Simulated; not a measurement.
# GdCuGa3, a composed functional: a self-consistent calculation at fixed positions

Program: an electronic-structure code (development build), plane waves with its own PAW datasets. The cell is strained, with displaced atoms. It was generated, and needn't be a real material.

## Input

Lengths are in Å, energies in eV and positions fractional. Keys for the starting density, mixing and convergence are left out.

```yaml
crystal:
  lattice:
    - [-0.010328, 4.100676, -0.083748]
    - [3.98239, -0.010328, -0.101938]
    - [2.116364, 2.15225, -5.349676]
  atoms:
    - { symbol: Gd, position: [0.134438, 0.157875, 0.751181], spin: 7.0 }
    - { symbol: Cu, position: [0.505777, 0.523441, 0.979939], spin: 1.0 }
    - { symbol: Ga, position: [0.820564, 0.322453, 0.25323], spin: 0.0 }
    - { symbol: Ga, position: [0.352153, 0.85595, 0.277714], spin: 0.0 }
    - { symbol: Ga, position: [0.738215, 0.741191, 0.513379], spin: 0.0 }
kpoints:
  mp_grid: { grid: [3, 3, 2], shift: [0, 0, 0] }
magnetization:
  spin_polarized: true
scf:
  occupations: { method: fermi_dirac }
hamiltonian:
  pseudopotentials: { kind: paw }
  xc:
    exchange: pbe
    correlation: pbe
    exx: { coeff: 0.329, omega: 0.212 }
basis:
  ecutwfc: 420
```

## Result

The hybrid ran on the mesh above. Its free energy and density were then corrected to a 5×5×4 mesh, by adding the change that a PBE run showed between the two meshes.

- Free energy: -27312.2774 eV per cell, -5462.4555 eV per atom (its zero depends on the PAW datasets)
- Valence electrons: 76
- k-points at the start of the run: 10
- Spin: collinear
- Total spin moment of the cell: about 7.1 μB

Electrons near each atom are the smooth valence density's integral over a sphere (radii in Å: Gd 1.40, Cu 1.40, Ga 1.40). The spheres may overlap, only waves up to 11 Å⁻¹ are summed, and the values aren't ionic charges. The spin moments are the program's own, from other spheres that don't overlap.

| Atom | Electrons | Spin moment, μB |
|---|---|---|
| Gd 1 | 15.66 | 7.09 |
| Cu 2 | 18.78 | -0.01 |
| Ga 3 | 12.37 | -0.01 |
| Ga 4 | 12.32 | -0.02 |
| Ga 5 | 12.56 | -0.02 |

Long-wave Fourier components of the smooth valence density, as its integral over the cell times exp(-iG·r), in electrons:

| h k l | d, Å | Re | Im |
|---|---|---|---|
| 0 0 1 | 5.248 | 3.80 | -4.78 |
| 1 0 1 | 3.872 | -4.61 | -0.65 |
| 0 1 1 | 3.784 | -8.21 | -6.16 |
| 1 0 0 | 3.765 | -10.3 | 2.61 |
| 0 1 0 | 3.659 | -7.91 | 1.18 |
| 1 -1 0 | 2.864 | 15.1 | 2.90 |
| 1 1 1 | 2.845 | 16.7 | -9.28 |
| 1 0 2 | 2.716 | -15.8 | 9.87 |
| 0 1 2 | 2.696 | -21.1 | 18.0 |
| 0 0 2 | 2.624 | -3.77 | 5.37 |
| 1 0 -1 | 2.609 | -19.0 | -12.4 |
| 1 1 2 | 2.572 | 3.41 | 24.8 |
| 0 1 -1 | 2.564 | -19.0 | -9.03 |
| 1 -1 -1 | 2.522 | 8.40 | -25.9 |

This state isn't known to be the ground state.
